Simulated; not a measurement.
# AgHg2Ti, ωPBEh: a self-consistent calculation at fixed positions

Program: an electronic-structure code (development build), plane waves with its own PAW datasets. The cell is strained, with displaced atoms. It was generated, and needn't be a real material.

## Input

Lengths are in Å, energies in eV and positions fractional. Keys for the starting density, mixing and convergence are left out.

```yaml
crystal:
  lattice:
    - [4.129352, 0.071128, -0.01474]
    - [0.071128, 4.062181, -0.040908]
    - [-0.01442, -0.040021, 4.025867]
  atoms:
    - { symbol: Ag, position: [0.982414, 0.931866, 0.996552] }
    - { symbol: Hg, position: [0.026312, 0.495551, 0.462152] }
    - { symbol: Hg, position: [0.409703, 0.149486, 0.466362] }
    - { symbol: Ti, position: [0.429831, 0.474714, 0.962542], spin: 1.0 }
kpoints:
  mp_grid: { grid: [4, 5, 5], shift: [0, 0, 0] }
magnetization:
  spin_polarized: true
scf:
  occupations: { method: gaussian, width: 0.0658 }
hamiltonian:
  pseudopotentials: { kind: paw }
  xc: wpbeh
basis:
  ecutwfc: 420
```

## Result

- Free energy: -37693.9954 eV per cell, -9423.4988 eV per atom (its zero depends on the PAW datasets)
- Energy extrapolated to zero smearing: -37693.9945 eV per cell
- Valence electrons: 71
- k-points at the start of the run: 51
- Spin: collinear
- Total spin moment of the cell: about 1.7 μB

Electrons near each atom are the smooth valence density's integral over a sphere (radii in Å: Ag 1.40, Hg 1.40, Ti 1.40). The spheres may overlap, only waves up to 11 Å⁻¹ are summed, and the values aren't ionic charges. The spin moments are the program's own, from other spheres that don't overlap.

| Atom | Electrons | Spin moment, μB |
|---|---|---|
| Ag 1 | 18.37 | 0.05 |
| Hg 2 | 19.54 | 0.02 |
| Hg 3 | 19.60 | 0.03 |
| Ti 4 | 11.25 | 1.05 |

Long-wave Fourier components of the smooth valence density, as its integral over the cell times exp(-iG·r), in electrons:

| h k l | d, Å | Re | Im |
|---|---|---|---|
| 1 0 0 | 4.127 | 9.15 | -13.0 |
| 0 1 0 | 4.060 | -1.35 | -7.89 |
| 0 0 1 | 4.025 | -5.95 | -4.35 |
| 1 1 0 | 2.946 | -7.06 | 16.7 |
| 1 0 -1 | 2.891 | 5.57 | 8.57 |
| 0 1 -1 | 2.887 | 11.2 | 13.9 |
| 1 0 1 | 2.872 | 3.23 | 4.75 |
| 1 -1 0 | 2.845 | 5.78 | -11.5 |
| 0 1 1 | 2.830 | 7.13 | 13.6 |
| 1 1 -1 | 2.399 | 32.1 | -1.89 |
| 1 1 1 | 2.356 | 31.8 | 9.13 |
| 1 -1 1 | 2.334 | 22.8 | 9.77 |
| 1 -1 -1 | 2.313 | 26.2 | 2.06 |
| 2 0 0 | 2.064 | 22.7 | 10.4 |

This state isn't known to be the ground state.
